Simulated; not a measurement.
# Li4Ni2In2S8, a composed functional: a self-consistent calculation at fixed positions

Program: an electronic-structure code (development build), plane waves with its own PAW datasets. The cell is a known structure type with other elements put in, at an estimated volume. It was generated, and needn't be a real material.

## Input

Lengths are in Å, energies in eV and positions fractional. Keys for the starting density, mixing and convergence are left out.

```yaml
crystal:
  lattice:
    - [6.33027, 0.0, 0.0]
    - [0.0, 6.704706, 0.0]
    - [0.001657, 0.0, 7.924215]
  atoms:
    - { symbol: Li, position: [0.296, 0.1626, 0.447] }
    - { symbol: Li, position: [0.796, 0.8374, 0.947] }
    - { symbol: Li, position: [0.308, 0.66, 0.207] }
    - { symbol: Li, position: [0.808, 0.34, 0.707] }
    - { symbol: Ni, position: [0.7995, 0.32729, 0.2065] }
    - { symbol: Ni, position: [0.2995, 0.67271, 0.7065] }
    - { symbol: In, position: [0.29901, 0.17253, 0.95221] }
    - { symbol: In, position: [0.79901, 0.82747, 0.45221] }
    - { symbol: S, position: [0.4287, 0.3297, 0.1985] }
    - { symbol: S, position: [0.9287, 0.6703, 0.6985] }
    - { symbol: S, position: [0.9231, 0.183, 0.9564] }
    - { symbol: S, position: [0.4231, 0.817, 0.4564] }
    - { symbol: S, position: [0.4177, 0.837, 0.9502] }
    - { symbol: S, position: [0.9177, 0.163, 0.4502] }
    - { symbol: S, position: [0.424, 0.342, 0.7082] }
    - { symbol: S, position: [0.924, 0.658, 0.2082] }
kpoints:
  mp_grid: { grid: [3, 3, 3], shift: [0.0, 0.5, 0.0] }
magnetization:
  spin_polarized: false
scf:
  occupations: { method: fermi_dirac }
  lower_state_search: "off"
hamiltonian:
  pseudopotentials: { kind: paw }
  xc: { exchange: r2scan, correlation: pbesol }
basis:
  ecutwfc: 500
```

## Result

- Free energy: -31043.7635 eV per cell, -1940.2352 eV per atom (its zero depends on the PAW datasets)
- Energy extrapolated to zero smearing: -31043.4472 eV per cell
- Valence electrons: 122
- k-points at the start of the run: 10
- Spin: not polarised

Electrons near each atom are the smooth valence density's integral over a sphere (radii in Å: Li 1.40, Ni 1.38, In 1.40, S 1.32). The spheres may overlap, only waves up to 11 Å⁻¹ are summed, and the values aren't ionic charges.

| Atom | Electrons |
|---|---|
| Li 1 | 2.81 |
| Li 2 | 2.81 |
| Li 3 | 2.95 |
| Li 4 | 2.95 |
| Ni 5 | 17.36 |
| Ni 6 | 17.36 |
| In 7 | 11.69 |
| In 8 | 11.69 |
| S 9 | 5.41 |
| S 10 | 5.41 |
| S 11 | 5.40 |
| S 12 | 5.40 |
| S 13 | 5.39 |
| S 14 | 5.39 |
| S 15 | 5.37 |
| S 16 | 5.37 |

Long-wave Fourier components of the smooth valence density, as its integral over the cell times exp(-iG·r), in electrons:

| h k l | d, Å | Re | Im |
|---|---|---|---|
| 0 1 0 | 6.705 | -6.22 | 0.00 |
| 0 1 1 | 5.118 | -19.7 | -21.3 |
| 0 1 -1 | 5.118 | 19.7 | -21.3 |
| 1 0 1 | 4.946 | 27.0 | -17.1 |
| 1 0 -1 | 4.945 | -32.5 | 1.77 |
| 1 1 0 | 4.603 | 10.3 | -3.57 |
| 1 -1 0 | 4.603 | -10.3 | 3.57 |
| 1 1 1 | 3.980 | -12.5 | -6.42 |
| 1 -1 1 | 3.980 | -12.5 | -6.42 |
| 1 1 -1 | 3.980 | 5.92 | -12.2 |
| 1 -1 -1 | 3.980 | 5.92 | -12.2 |
| 0 0 2 | 3.962 | -10.9 | -4.81 |
| 0 1 2 | 3.411 | 31.7 | 20.7 |
| 0 1 -2 | 3.411 | 31.7 | -20.7 |

This state isn't known to be the ground state.
